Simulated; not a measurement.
# GeBaSiPbZn2Br2N2H6, a composed functional: a self-consistent calculation at fixed positions

Program: an electronic-structure code (development build), plane waves with its own PAW datasets. The cell is a stack of two films. It was generated, and needn't be a real material.

## Input

Lengths are in Å, energies in eV and positions fractional. Keys for the starting density, mixing and convergence are left out.

```yaml
crystal:
  lattice:
    - [4.381647, -0.017124, -0.003831]
    - [-0.022123, 5.808559, -0.052908]
    - [-0.009579, -0.102416, 11.553461]
  atoms:
    - { symbol: Ge, position: [0.938682, 0.834183, 0.337529] }
    - { symbol: Ba, position: [0.41646, 0.392384, 0.186135] }
    - { symbol: Si, position: [0.908251, 0.940017, 0.07304] }
    - { symbol: Pb, position: [0.905397, 0.256715, 0.061109] }
    - { symbol: Zn, position: [0.261394, 0.375161, 0.437812] }
    - { symbol: Zn, position: [0.737855, 0.885653, 0.958288] }
    - { symbol: Br, position: [0.511325, 0.354278, 0.844694] }
    - { symbol: Br, position: [0.483439, 0.86045, 0.533583] }
    - { symbol: "N", position: [0.994946, 0.350852, 0.579888] }
    - { symbol: "N", position: [0.996921, 0.874055, 0.794154] }
    - { symbol: H, position: [0.172451, 0.38319, 0.667556] }
    - { symbol: H, position: [0.837005, 0.862595, 0.728102] }
    - { symbol: H, position: [0.8884, 0.527985, 0.588243] }
    - { symbol: H, position: [0.157515, 0.004182, 0.800548] }
    - { symbol: H, position: [0.133758, 0.730996, 0.79838] }
    - { symbol: H, position: [0.883618, 0.225843, 0.599558] }
kpoints:
  mp_grid: { grid: [4, 3, 2], shift: [0.5, 0.5, 0.5] }
magnetization:
  spin_polarized: false
scf:
  occupations: { method: fermi_dirac }
  lower_state_search: "off"
hamiltonian:
  pseudopotentials: { kind: paw }
  xc: { exchange: r2scan, correlation: pbesol }
basis:
  ecutwfc: 500
```

## Result

- Free energy: -35972.5927 eV per cell, -2248.2870 eV per atom (its zero depends on the PAW datasets)
- Energy extrapolated to zero smearing: -35972.5414 eV per cell
- Valence electrons: 96
- k-points at the start of the run: 12
- Spin: not polarised

Electrons near each atom are the smooth valence density's integral over a sphere (radii in Å: Ge 1.40, Ba 1.40, Si 1.40, Pb 1.40, Zn 1.40, Br 1.40, N 1.02, H 0.66). The spheres may overlap, only waves up to 11 Å⁻¹ are summed, and the values aren't ionic charges.

| Atom | Electrons |
|---|---|
| Ge 1 | 12.40 |
| Ba 2 | 7.58 |
| Si 3 | 7.15 |
| Pb 4 | 12.93 |
| Zn 5 | 11.12 |
| Zn 6 | 12.03 |
| Br 7 | 6.08 |
| Br 8 | 6.06 |
| N 9 | 5.32 |
| N 10 | 5.47 |
| H 11 | 0.61 |
| H 12 | 0.91 |
| H 13 | 0.76 |
| H 14 | 0.93 |
| H 15 | 0.94 |
| H 16 | 1.19 |

Long-wave Fourier components of the smooth valence density, as its integral over the cell times exp(-iG·r), in electrons:

| h k l | d, Å | Re | Im |
|---|---|---|---|
| 0 0 1 | 11.552 | 5.26 | -9.52 |
| 0 1 0 | 5.808 | 3.95 | -5.20 |
| 0 0 2 | 5.776 | 16.0 | 8.44 |
| 0 1 -1 | 5.227 | 12.3 | -7.99 |
| 0 1 1 | 5.152 | 7.62 | -0.78 |
| 1 0 0 | 4.381 | 16.5 | 8.19 |
| 0 1 -2 | 4.133 | 18.0 | -15.2 |
| 1 0 -1 | 4.099 | 2.83 | 25.8 |
| 1 0 1 | 4.094 | -1.75 | 16.0 |
| 0 1 2 | 4.059 | -14.5 | -2.20 |
| 0 0 3 | 3.851 | 3.24 | -7.28 |
| 1 -1 0 | 3.511 | 21.1 | 13.2 |
| 1 0 -2 | 3.494 | -2.49 | 4.99 |
| 1 0 2 | 3.488 | 1.05 | 6.25 |

This state isn't known to be the ground state.
